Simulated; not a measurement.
# Yb2Ge2Cd2S8, PBE: a self-consistent calculation at fixed positions

Program: an electronic-structure code (development build), plane waves with its own PAW datasets. The cell is a known structure type with other elements put in, then strained and with its atoms displaced. It was generated, and needn't be a real material.

## Input

Lengths are in Å, energies in eV and positions fractional. Keys for the starting density, mixing and convergence are left out.

```yaml
crystal:
  lattice:
    - [-9.999953, -0.032089, 0.057948]
    - [-0.034054, -4.920373, 3.093333]
    - [-0.002247, 4.934942, 3.116386]
  atoms:
    - { symbol: Yb, position: [0.999526, 0.003301, 0.008831] }
    - { symbol: Yb, position: [0.499064, 0.997478, 0.994163] }
    - { symbol: Ge, position: [0.750569, 0.732912, 0.299979] }
    - { symbol: Ge, position: [0.244996, 0.296438, 0.726162] }
    - { symbol: Cd, position: [0.751374, 0.386588, 0.725718] }
    - { symbol: Cd, position: [0.252494, 0.720572, 0.387046] }
    - { symbol: S, position: [0.923371, 0.527429, 0.076137] }
    - { symbol: S, position: [0.079308, 0.074596, 0.529674] }
    - { symbol: S, position: [0.578744, 0.54, 0.082423] }
    - { symbol: S, position: [0.422224, 0.074771, 0.531268] }
    - { symbol: S, position: [0.74611, 0.095984, 0.285922] }
    - { symbol: S, position: [0.252102, 0.283414, 0.097325] }
    - { symbol: S, position: [0.748877, 0.823338, 0.692025] }
    - { symbol: S, position: [0.24975, 0.686395, 0.810226] }
kpoints:
  mp_grid: { grid: [2, 4, 4], shift: [0.0, 0.5, 0.0] }
magnetization:
  spin_polarized: false
scf:
  occupations: { method: fermi_dirac }
  lower_state_search: "off"
hamiltonian:
  pseudopotentials: { kind: paw }
  xc: pbe
basis:
  ecutwfc: 420
```

## Result

- Free energy: -59917.0942 eV per cell, -4279.7924 eV per atom (its zero depends on the PAW datasets)
- Energy extrapolated to zero smearing: -59917.0494 eV per cell
- Valence electrons: 164
- k-points at the start of the run: 16
- Spin: not polarised

Electrons near each atom are the smooth valence density's integral over a sphere (radii in Å: Yb 1.40, Ge 1.40, Cd 1.40, S 1.32). The spheres may overlap, only waves up to 11 Å⁻¹ are summed, and the values aren't ionic charges.

| Atom | Electrons |
|---|---|
| Yb 1 | 21.98 |
| Yb 2 | 21.98 |
| Ge 3 | 13.76 |
| Ge 4 | 13.75 |
| Cd 5 | 18.83 |
| Cd 6 | 18.87 |
| S 7 | 5.45 |
| S 8 | 5.49 |
| S 9 | 5.45 |
| S 10 | 5.44 |
| S 11 | 5.55 |
| S 12 | 5.52 |
| S 13 | 5.49 |
| S 14 | 5.52 |

Long-wave Fourier components of the smooth valence density, as its integral over the cell times exp(-iG·r), in electrons:

| h k l | d, Å | Re | Im |
|---|---|---|---|
| 1 0 0 | 9.999 | 0.09 | -0.12 |
| 0 0 1 | 5.265 | 22.0 | 4.63 |
| 0 1 0 | 5.242 | 22.7 | 4.98 |
| 2 0 0 | 5.000 | -24.9 | 0.24 |
| 0 1 -1 | 4.928 | -5.94 | 0.01 |
| 1 0 1 | 4.671 | -0.16 | 7.11 |
| 1 1 0 | 4.668 | -0.16 | -8.62 |
| 1 0 -1 | 4.646 | 0.55 | 9.14 |
| 1 -1 0 | 4.618 | -0.60 | -5.47 |
| 1 1 -1 | 4.431 | -18.3 | 0.59 |
| 1 -1 1 | 4.409 | 17.6 | -2.26 |
| 2 1 0 | 3.642 | 51.3 | -7.33 |
| 2 0 1 | 3.637 | 52.9 | -7.87 |
| 2 0 -1 | 3.614 | 51.6 | 8.19 |

This state isn't known to be the ground state.
